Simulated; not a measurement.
# ZnF2, r2SCAN50: a self-consistent calculation at fixed positions

Program: an electronic-structure code (development build), plane waves with its own PAW datasets. The system is an isolated atom, molecule or cluster in a periodic box.

## Input

Lengths are in Å, energies in eV and positions fractional. Keys for the starting density, mixing and convergence are left out.

```yaml
crystal:
  lattice:
    - [11.833395, 0.0, 0.0]
    - [0.0, 11.042821, 0.0]
    - [0.0, 0.0, 9.023318]
  atoms:
    - { symbol: Zn, position: [0.492305924, 0.502289881, 0.492422085] }
    - { symbol: F, position: [0.626737366, 0.600014895, 0.510494455] }
    - { symbol: F, position: [0.373262634, 0.399985105, 0.489505545] }
kpoints:
  mp_grid: { grid: [1, 1, 1], shift: [0, 0, 0] }
magnetization:
  spin_polarized: false
scf:
  occupations: { method: fermi_dirac }
hamiltonian:
  pseudopotentials: { kind: paw }
  xc: r2scan50
basis:
  ecutwfc: 500
```

## Result

- Free energy: -4939.5510 eV per cell, -1646.5170 eV per atom (its zero depends on the PAW datasets)
- Valence electrons: 26
- k-points at the start of the run: 1
- Spin: not polarised

Electrons near each atom are the smooth valence density's integral over a sphere (radii in Å: Zn 1.40, F 0.96). The spheres may overlap, only waves up to 11 Å⁻¹ are summed, and the values aren't ionic charges.

| Atom | Electrons |
|---|---|
| Zn 1 | 11.27 |
| F 2 | 6.69 |
| F 3 | 6.73 |

Long-wave Fourier components of the smooth valence density, as its integral over the cell times exp(-iG·r), in electrons:

| h k l | d, Å | Re | Im |
|---|---|---|---|
| 1 0 0 | 11.833 | -21.0 | -0.50 |
| 0 1 0 | 11.043 | -22.6 | 0.16 |
| 0 0 1 | 9.023 | -25.1 | -0.50 |
| 1 1 0 | 8.073 | 12.6 | 0.34 |
| 1 -1 0 | 8.073 | 24.7 | 0.65 |
| 1 0 1 | 7.175 | 19.6 | 0.97 |
| 1 0 -1 | 7.175 | 21.0 | 0.00 |
| 0 1 1 | 6.987 | 21.3 | 0.33 |
| 0 1 -1 | 6.987 | 22.4 | -0.64 |
| 1 1 1 | 6.017 | -11.2 | -0.80 |
| 1 1 -1 | 6.017 | -13.1 | 0.14 |
| 1 -1 1 | 6.017 | -23.6 | -1.11 |
| 1 -1 -1 | 6.017 | -24.0 | -0.15 |
| 2 0 0 | 5.917 | 9.78 | 0.95 |

This state isn't known to be the ground state.
